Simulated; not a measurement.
# Ba4F8Cd4, RPBE: a self-consistent calculation at fixed positions

Program: an electronic-structure code (development build), plane waves with its own PAW datasets. The cell is a known structure type with other elements put in, then strained and with its atoms displaced. It was generated, and needn't be a real material.

## Input

Lengths are in Å, energies in eV and positions fractional. Keys for the starting density, mixing and convergence are left out.

```yaml
crystal:
  lattice:
    - [3.55342, 0.065388, -0.01256]
    - [0.110194, 6.177211, -0.088791]
    - [-0.041009, -0.172025, 12.104941]
  atoms:
    - { symbol: Ba, position: [0.25533, 0.101532, 0.144049] }
    - { symbol: Ba, position: [0.758836, 0.351406, 0.625923] }
    - { symbol: Ba, position: [0.743255, 0.891682, 0.866542] }
    - { symbol: Ba, position: [0.261912, 0.592284, 0.351805] }
    - { symbol: F, position: [0.192426, 0.218128, 0.454401] }
    - { symbol: F, position: [0.698882, 0.234562, 0.967686] }
    - { symbol: F, position: [0.766865, 0.774995, 0.526988] }
    - { symbol: F, position: [0.256238, 0.708153, 0.02144] }
    - { symbol: F, position: [0.227211, 0.614845, 0.738962] }
    - { symbol: F, position: [0.811479, 0.834405, 0.260165] }
    - { symbol: F, position: [0.775981, 0.330683, 0.255942] }
    - { symbol: F, position: [0.263377, 0.155228, 0.752095] }
    - { symbol: Cd, position: [0.206693, 0.959559, 0.618934] }
    - { symbol: Cd, position: [0.784742, 0.592697, 0.113636] }
    - { symbol: Cd, position: [0.815028, 0.083797, 0.401323] }
    - { symbol: Cd, position: [0.199271, 0.414912, 0.894458] }
kpoints:
  mp_grid: { grid: [5, 3, 2], shift: [0.5, 0.5, 0.0] }
magnetization:
  spin_polarized: false
scf:
  occupations: { method: fermi_dirac, width: 0.085 }
  lower_state_search: "off"
hamiltonian:
  pseudopotentials: { kind: paw }
  xc: rpbe
basis:
  ecutwfc: 420
```

## Result

- Free energy: -63371.4351 eV per cell, -3960.7147 eV per atom (its zero depends on the PAW datasets)
- Energy extrapolated to zero smearing: -63371.3627 eV per cell
- Valence electrons: 176
- k-points at the start of the run: 16
- Spin: not polarised

Electrons near each atom are the smooth valence density's integral over a sphere (radii in Å: Ba 1.40, F 0.96, Cd 1.40). The spheres may overlap, only waves up to 11 Å⁻¹ are summed, and the values aren't ionic charges.

| Atom | Electrons |
|---|---|
| Ba 1 | 7.47 |
| Ba 2 | 7.53 |
| Ba 3 | 7.48 |
| Ba 4 | 7.49 |
| F 5 | 6.94 |
| F 6 | 6.73 |
| F 7 | 6.70 |
| F 8 | 6.74 |
| F 9 | 6.71 |
| F 10 | 6.75 |
| F 11 | 6.75 |
| F 12 | 6.79 |
| Cd 13 | 19.05 |
| Cd 14 | 18.90 |
| Cd 15 | 19.60 |
| Cd 16 | 18.83 |

Long-wave Fourier components of the smooth valence density, as its integral over the cell times exp(-iG·r), in electrons:

| h k l | d, Å | Re | Im |
|---|---|---|---|
| 0 0 1 | 12.101 | -1.09 | -0.37 |
| 0 1 0 | 6.172 | 3.68 | -6.69 |
| 0 0 2 | 6.051 | 7.23 | 1.31 |
| 0 1 -1 | 5.563 | -42.1 | 2.09 |
| 0 1 1 | 5.436 | -33.0 | 8.41 |
| 0 1 -2 | 4.383 | -21.7 | 0.30 |
| 0 1 2 | 4.261 | 26.5 | -3.29 |
| 0 0 3 | 4.034 | 3.19 | 0.66 |
| 1 0 0 | 3.552 | 21.4 | -0.53 |
| 0 1 -3 | 3.421 | 8.28 | -0.22 |
| 1 0 -1 | 3.414 | -46.8 | 0.96 |
| 1 0 1 | 3.402 | 33.8 | -5.10 |
| 0 1 3 | 3.333 | 11.8 | -1.44 |
| 1 1 0 | 3.128 | -2.46 | 1.07 |

This state isn't known to be the ground state.
